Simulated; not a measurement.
# Ho2Cs2Se6Zn2, PBE: a self-consistent calculation at fixed positions

Program: an electronic-structure code (development build), plane waves with its own PAW datasets. The cell matches entry 4317673 of the Crystallography Open Database, at 0.975 times its volume per atom.

## Input

Lengths are in Å, energies in eV and positions fractional. Keys for the starting density, mixing and convergence are left out.

```yaml
crystal:
  lattice:
    - [4.093235, 0.0, 0.0]
    - [2.046617, -7.841358, 0.0]
    - [0.0, 0.0, -10.806933]
  atoms:
    - { symbol: Ho, position: [0.0, 0.0, 0.0] }
    - { symbol: Ho, position: [0.0, 0.0, 0.5] }
    - { symbol: Cs, position: [0.74104, 0.51792, 0.75] }
    - { symbol: Cs, position: [0.25896, 0.48208, 0.25] }
    - { symbol: Se, position: [0.38157, 0.23686, 0.94264] }
    - { symbol: Se, position: [0.61843, 0.76314, 0.44264] }
    - { symbol: Se, position: [0.61843, 0.76314, 0.05736] }
    - { symbol: Se, position: [0.38157, 0.23686, 0.55736] }
    - { symbol: Se, position: [0.05452, 0.89096, 0.75] }
    - { symbol: Se, position: [0.94548, 0.10904, 0.25] }
    - { symbol: Zn, position: [0.45965, 0.0807, 0.75] }
    - { symbol: Zn, position: [0.54035, 0.9193, 0.25] }
kpoints:
  mp_grid: { grid: [5, 3, 2], shift: [0.5, 0.5, 0.5] }
magnetization:
  spin_polarized: false
scf:
  occupations: { method: fermi_dirac }
  lower_state_search: "off"
hamiltonian:
  pseudopotentials: { kind: paw }
  xc: pbe
basis:
  ecutwfc: 420
```

## Result

- Free energy: -73443.7827 eV per cell, -6120.3152 eV per atom (its zero depends on the PAW datasets)
- Energy extrapolated to zero smearing: -73443.0786 eV per cell
- Valence electrons: 180
- k-points at the start of the run: 8
- Spin: not polarised

Electrons near each atom are the smooth valence density's integral over a sphere (radii in Å: Ho 1.40, Cs 1.40, Se 1.40, Zn 1.40). The spheres may overlap, only waves up to 11 Å⁻¹ are summed, and the values aren't ionic charges.

| Atom | Electrons |
|---|---|
| Ho 1 | 18.93 |
| Ho 2 | 18.93 |
| Cs 3 | 6.68 |
| Cs 4 | 6.68 |
| Se 5 | 15.10 |
| Se 6 | 15.10 |
| Se 7 | 15.10 |
| Se 8 | 15.10 |
| Se 9 | 15.13 |
| Se 10 | 15.13 |
| Zn 11 | 11.39 |
| Zn 12 | 11.39 |

Long-wave Fourier components of the smooth valence density, as its integral over the cell times exp(-iG·r), in electrons:

| h k l | d, Å | Re | Im |
|---|---|---|---|
| 0 1 0 | 7.841 | 71.8 | 0.00 |
| 0 1 1 | 6.347 | 11.1 | 0.00 |
| 0 1 -1 | 6.347 | -11.1 | 0.00 |
| 0 0 2 | 5.404 | 16.7 | 0.00 |
| 0 1 2 | 4.449 | 9.05 | 0.00 |
| 0 1 -2 | 4.449 | 9.05 | 0.00 |
| 1 0 0 | 3.961 | -0.80 | 0.00 |
| 1 1 0 | 3.961 | -0.80 | 0.00 |
| 0 2 0 | 3.921 | 5.49 | 0.00 |
| 1 0 1 | 3.719 | 16.2 | 0.00 |
| 1 0 -1 | 3.719 | -16.2 | 0.00 |
| 1 1 1 | 3.719 | -16.2 | 0.00 |
| 1 1 -1 | 3.719 | 16.2 | 0.00 |
| 0 2 1 | 3.686 | -3.64 | 0.00 |

This state isn't known to be the ground state.
